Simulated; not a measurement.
# Si2Dy2Ga3, r2SCAN: a self-consistent calculation at fixed positions

Program: an electronic-structure code (development build), plane waves with its own PAW datasets. The cell is a known structure type with other elements put in, then strained and with its atoms displaced. It was generated, and needn't be a real material.

## Input

Lengths are in Å, energies in eV and positions fractional. Keys for the starting density, mixing and convergence are left out.

```yaml
crystal:
  lattice:
    - [0.014154, 4.205732, 0.026744]
    - [5.301536, -2.085044, -0.004224]
    - [1.307163, -0.038452, -6.941762]
  atoms:
    - { symbol: Si, position: [0.100343, 0.149166, 0.347209] }
    - { symbol: Si, position: [0.889696, 0.769901, 0.630981] }
    - { symbol: Dy, position: [0.630732, 0.244816, 0.701768] }
    - { symbol: Dy, position: [0.4158, 0.772733, 0.308525] }
    - { symbol: Ga, position: [0.001318, 0.022533, 0.980308] }
    - { symbol: Ga, position: [0.312837, 0.644921, 0.830672] }
    - { symbol: Ga, position: [0.656611, 0.396688, 0.1415] }
kpoints:
  mp_grid: { grid: [5, 4, 3], shift: [0.5, 0.5, 0.0] }
magnetization:
  spin_polarized: false
scf:
  occupations: { method: fermi_dirac }
  lower_state_search: standard
hamiltonian:
  pseudopotentials: { kind: paw }
  xc: r2scan
basis:
  ecutwfc: 500
```

## Result

- Free energy: -33878.4779 eV per cell, -4839.7826 eV per atom (its zero depends on the PAW datasets)
- Energy extrapolated to zero smearing: -33878.1594 eV per cell
- Valence electrons: 87
- k-points at the start of the run: 30
- Spin: not polarised

Electrons near each atom are the smooth valence density's integral over a sphere (radii in Å: Si 1.40, Dy 1.40, Ga 1.40). The spheres may overlap, only waves up to 11 Å⁻¹ are summed, and the values aren't ionic charges.

| Atom | Electrons |
|---|---|
| Si 1 | 3.24 |
| Si 2 | 3.35 |
| Dy 3 | 17.84 |
| Dy 4 | 17.83 |
| Ga 5 | 11.87 |
| Ga 6 | 11.97 |
| Ga 7 | 11.86 |

Long-wave Fourier components of the smooth valence density, as its integral over the cell times exp(-iG·r), in electrons:

| h k l | d, Å | Re | Im |
|---|---|---|---|
| 0 0 1 | 6.944 | 9.45 | 2.75 |
| 0 1 0 | 5.218 | 0.07 | 0.83 |
| 0 1 1 | 4.596 | 14.2 | -3.27 |
| 1 0 0 | 3.913 | -19.2 | 2.52 |
| 1 -1 0 | 3.889 | -12.6 | 1.16 |
| 0 1 -1 | 3.846 | -13.1 | -2.50 |
| 1 -1 -1 | 3.515 | 6.67 | 3.51 |
| 1 0 1 | 3.495 | 6.61 | 4.13 |
| 0 0 2 | 3.472 | -20.0 | 2.52 |
| 1 0 -1 | 3.329 | 13.0 | -4.05 |
| 1 -1 1 | 3.283 | 15.6 | -6.11 |
| 0 1 2 | 3.171 | -13.9 | 3.71 |
| 1 -1 -2 | 2.699 | 49.0 | -0.85 |
| 1 1 0 | 2.692 | 36.8 | -4.59 |

This state isn't known to be the ground state.
